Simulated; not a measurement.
# S8Ge4Tm4, PBE: a self-consistent calculation at fixed positions

Program: an electronic-structure code (development build), plane waves with its own PAW datasets. The cell is a known structure type with other elements put in, then strained and with its atoms displaced. It was generated, and needn't be a real material.

## Input

Lengths are in Å, energies in eV and positions fractional. Keys for the starting density, mixing and convergence are left out.

```yaml
crystal:
  lattice:
    - [5.675131, -0.046933, -0.074725]
    - [-0.093635, 10.756419, -0.410928]
    - [-0.790601, -0.203567, 5.657859]
  atoms:
    - { symbol: S, position: [0.1966, 0.149834, 0.290118] }
    - { symbol: S, position: [0.879915, 0.634051, 0.204576] }
    - { symbol: S, position: [0.890223, 0.861573, 0.76] }
    - { symbol: S, position: [0.09316, 0.406505, 0.794332] }
    - { symbol: S, position: [0.525999, 0.361474, 0.393341] }
    - { symbol: S, position: [0.49224, 0.863558, 0.140429] }
    - { symbol: S, position: [0.407549, 0.68246, 0.63006] }
    - { symbol: S, position: [0.598186, 0.173389, 0.941753] }
    - { symbol: Ge, position: [0.545014, 0.120194, 0.304692] }
    - { symbol: Ge, position: [0.447031, 0.615422, 0.214018] }
    - { symbol: Ge, position: [0.462674, 0.869704, 0.694071] }
    - { symbol: Ge, position: [0.549467, 0.348155, 0.818826] }
    - { symbol: Tm, position: [0.071249, 0.407831, 0.271448] }
    - { symbol: Tm, position: [0.971404, 0.88247, 0.257711] }
    - { symbol: Tm, position: [0.934739, 0.607861, 0.765958] }
    - { symbol: Tm, position: [0.011504, 0.113228, 0.745783] }
kpoints:
  mp_grid: { grid: [3, 2, 3], shift: [0.0, 0.5, 0.5] }
magnetization:
  spin_polarized: false
scf:
  occupations: { method: fermi_dirac }
  lower_state_search: "off"
hamiltonian:
  pseudopotentials: { kind: paw }
  xc: pbe
basis:
  ecutwfc: 420
```

## Result

- Free energy: -76055.8926 eV per cell, -4753.4933 eV per atom (its zero depends on the PAW datasets)
- Energy extrapolated to zero smearing: -76055.1515 eV per cell
- Valence electrons: 196
- k-points at the start of the run: 9
- Spin: not polarised

Electrons near each atom are the smooth valence density's integral over a sphere (radii in Å: S 1.32, Ge 1.40, Tm 1.40). The spheres may overlap, only waves up to 11 Å⁻¹ are summed, and the values aren't ionic charges.

| Atom | Electrons |
|---|---|
| S 1 | 5.65 |
| S 2 | 5.47 |
| S 3 | 5.42 |
| S 4 | 5.47 |
| S 5 | 5.38 |
| S 6 | 5.31 |
| S 7 | 5.59 |
| S 8 | 5.64 |
| Ge 9 | 13.30 |
| Ge 10 | 12.62 |
| Ge 11 | 13.13 |
| Ge 12 | 13.05 |
| Tm 13 | 20.93 |
| Tm 14 | 20.84 |
| Tm 15 | 21.04 |
| Tm 16 | 20.80 |

Long-wave Fourier components of the smooth valence density, as its integral over the cell times exp(-iG·r), in electrons:

| h k l | d, Å | Re | Im |
|---|---|---|---|
| 0 1 0 | 10.732 | -2.68 | 1.70 |
| 0 0 1 | 5.635 | -0.36 | -2.03 |
| 1 0 0 | 5.609 | 24.8 | 1.67 |
| 0 2 0 | 5.366 | 6.41 | 0.26 |
| 0 1 -1 | 5.152 | -7.47 | -2.20 |
| 1 -1 0 | 5.028 | 3.50 | 0.15 |
| 1 1 0 | 4.915 | -10.4 | 9.50 |
| 0 1 1 | 4.841 | -4.81 | 1.43 |
| 1 0 -1 | 4.318 | 12.6 | 1.17 |
| 1 1 -1 | 4.058 | -18.3 | -0.72 |
| 0 2 -1 | 4.041 | -24.8 | 4.66 |
| 1 -1 -1 | 3.956 | -8.44 | -2.16 |
| 1 -2 0 | 3.932 | 14.4 | -1.23 |
| 1 2 0 | 3.825 | 28.3 | -4.87 |

This state isn't known to be the ground state.
